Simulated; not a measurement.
# Ce2Pt6, PBE: a self-consistent calculation at fixed positions

Program: an electronic-structure code (development build), plane waves with its own PAW datasets. The cell matches entry 2310309 of the Crystallography Open Database, at 1.012 times its volume per atom.

## Input

Lengths are in Å, energies in eV and positions fractional. Keys for the starting density, mixing and convergence are left out.

```yaml
crystal:
  lattice:
    - [4.1788322, 4.1788322, 0.0]
    - [4.1788322, -4.1788322, 0.0]
    - [0.0, 0.0, 4.1788322]
  atoms:
    - { symbol: Ce, position: [0.0, 0.0, 0.0] }
    - { symbol: Ce, position: [0.5, 0.5, 0.0] }
    - { symbol: Pt, position: [0.25, 0.75, 0.5] }
    - { symbol: Pt, position: [0.75, 0.25, 0.5] }
    - { symbol: Pt, position: [0.25, 0.25, 0.5] }
    - { symbol: Pt, position: [0.75, 0.75, 0.5] }
    - { symbol: Pt, position: [0.0, 0.5, 0.0] }
    - { symbol: Pt, position: [0.5, 0.0, 0.0] }
kpoints:
  mp_grid: { grid: [3, 3, 4], shift: [0.0, 0.0, 0.0] }
magnetization:
  spin_polarized: true
scf:
  occupations: { method: fermi_dirac }
hamiltonian:
  pseudopotentials: { kind: paw }
  xc: pbe
basis:
  ecutwfc: 420
```

## Result

- Free energy: -88296.9500 eV per cell, -11037.1188 eV per atom (its zero depends on the PAW datasets)
- Energy extrapolated to zero smearing: -88296.8326 eV per cell
- Valence electrons: 132
- k-points at the start of the run: 9
- Spin: collinear, with every site's spin moment under 0.01 μB

Electrons near each atom are the smooth valence density's integral over a sphere (radii in Å: Ce 1.40, Pt 1.40). The spheres may overlap, only waves up to 11 Å⁻¹ are summed, and the values aren't ionic charges.

| Atom | Electrons |
|---|---|
| Ce 1 | 9.52 |
| Ce 2 | 9.52 |
| Pt 3 | 16.96 |
| Pt 4 | 16.96 |
| Pt 5 | 16.96 |
| Pt 6 | 16.96 |
| Pt 7 | 16.96 |
| Pt 8 | 16.96 |

Long-wave Fourier components of the smooth valence density, as its integral over the cell times exp(-iG·r), in electrons:

| h k l | d, Å | Re | Im |
|---|---|---|---|
| 0 0 1 | 4.179 | -13.3 | 0.00 |
| 1 1 0 | 4.179 | -13.3 | 0.00 |
| 1 -1 0 | 4.179 | -13.3 | 0.00 |
| 0 2 0 | 2.955 | -12.6 | 0.00 |
| 1 1 1 | 2.955 | -12.6 | 0.00 |
| 1 1 -1 | 2.955 | -12.6 | 0.00 |
| 1 -1 1 | 2.955 | -12.6 | 0.00 |
| 1 -1 -1 | 2.955 | -12.6 | 0.00 |
| 2 0 0 | 2.955 | -12.6 | 0.00 |
| 0 2 1 | 2.413 | 56.5 | 0.00 |
| 0 2 -1 | 2.413 | 56.5 | 0.00 |
| 2 0 1 | 2.413 | 56.5 | 0.00 |
| 2 0 -1 | 2.413 | 56.5 | 0.00 |
| 0 0 2 | 2.089 | 44.6 | 0.00 |

This state isn't known to be the ground state. An open f shell has many self-consistent states, and a run often ends in a higher one.
